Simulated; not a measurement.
# MgLiSnPd, a composed functional: a self-consistent calculation at fixed positions

Program: an electronic-structure code (development build), plane waves with its own PAW datasets. The cell is a crystal's, with a point defect. It was generated, and needn't be a real material.

## Input

Lengths are in Å, energies in eV and positions fractional. Keys for the starting density, mixing and convergence are left out.

```yaml
crystal:
  lattice:
    - [0.026075, 3.328629, 3.160737]
    - [3.250793, 0.077861, 3.10895]
    - [3.249356, 3.275406, 0.079298]
  atoms:
    - { symbol: Mg, position: [0.999394, 0.018777, 0.993003] }
    - { symbol: Li, position: [0.753356, 0.73447, 0.74346] }
    - { symbol: Sn, position: [0.488381, 0.479846, 0.504917] }
    - { symbol: Pd, position: [0.254046, 0.261877, 0.230112] }
kpoints:
  mp_grid: { grid: [3, 3, 3], shift: [0, 0, 0] }
magnetization:
  spin_polarized: false
scf:
  occupations: { method: methfessel_paxton, width: 0.2546 }
hamiltonian:
  pseudopotentials: { kind: paw }
  xc:
    exchange: pbe
    correlation: pbe
    exx: { coeff: 0.356, omega: 0.161 }
basis:
  ecutwfc: 420
```

## Result

The hybrid ran on the mesh above. Its free energy and density were then corrected to a 5×5×5 mesh, by adding the change that a PBE run showed between the two meshes.

- Free energy: -15138.2765 eV per cell, -3784.5691 eV per atom (its zero depends on the PAW datasets)
- Valence electrons: 45
- k-points at the start of the run: 14
- Spin: not polarised

Electrons near each atom are the smooth valence density's integral over a sphere (radii in Å: Mg 1.40, Li 1.40, Sn 1.40, Pd 1.40). The spheres may overlap, only waves up to 11 Å⁻¹ are summed, and the values aren't ionic charges.

| Atom | Electrons |
|---|---|
| Mg 1 | 9.04 |
| Li 2 | 2.93 |
| Sn 3 | 12.38 |
| Pd 4 | 17.50 |

Long-wave Fourier components of the smooth valence density, as the integral over the cell of the density times exp(-iG·r), in electrons:

| h k l | d, Å | Re | Im |
|---|---|---|---|
| 1 1 1 | 3.761 | -1.87 | 9.35 |
| 1 0 0 | 3.721 | -2.15 | -12.1 |
| 0 1 0 | 3.640 | -2.98 | -13.4 |
| 0 0 1 | 3.636 | -0.20 | -10.6 |
| 1 0 1 | 3.261 | 1.71 | -0.56 |
| 0 1 1 | 3.237 | 1.64 | -0.60 |
| 1 1 0 | 3.093 | 1.51 | 1.90 |
| 1 1 2 | 2.306 | 22.8 | 2.28 |
| 2 1 1 | 2.292 | 22.6 | 1.21 |
| 1 -1 0 | 2.289 | 22.8 | 0.67 |
| 1 2 1 | 2.246 | 21.9 | 0.51 |
| 1 0 -1 | 2.227 | 22.1 | -1.01 |
| 0 1 -1 | 2.199 | 21.6 | -1.64 |
| 2 1 2 | 1.984 | 1.40 | -6.96 |

This state isn't known to be the ground state.
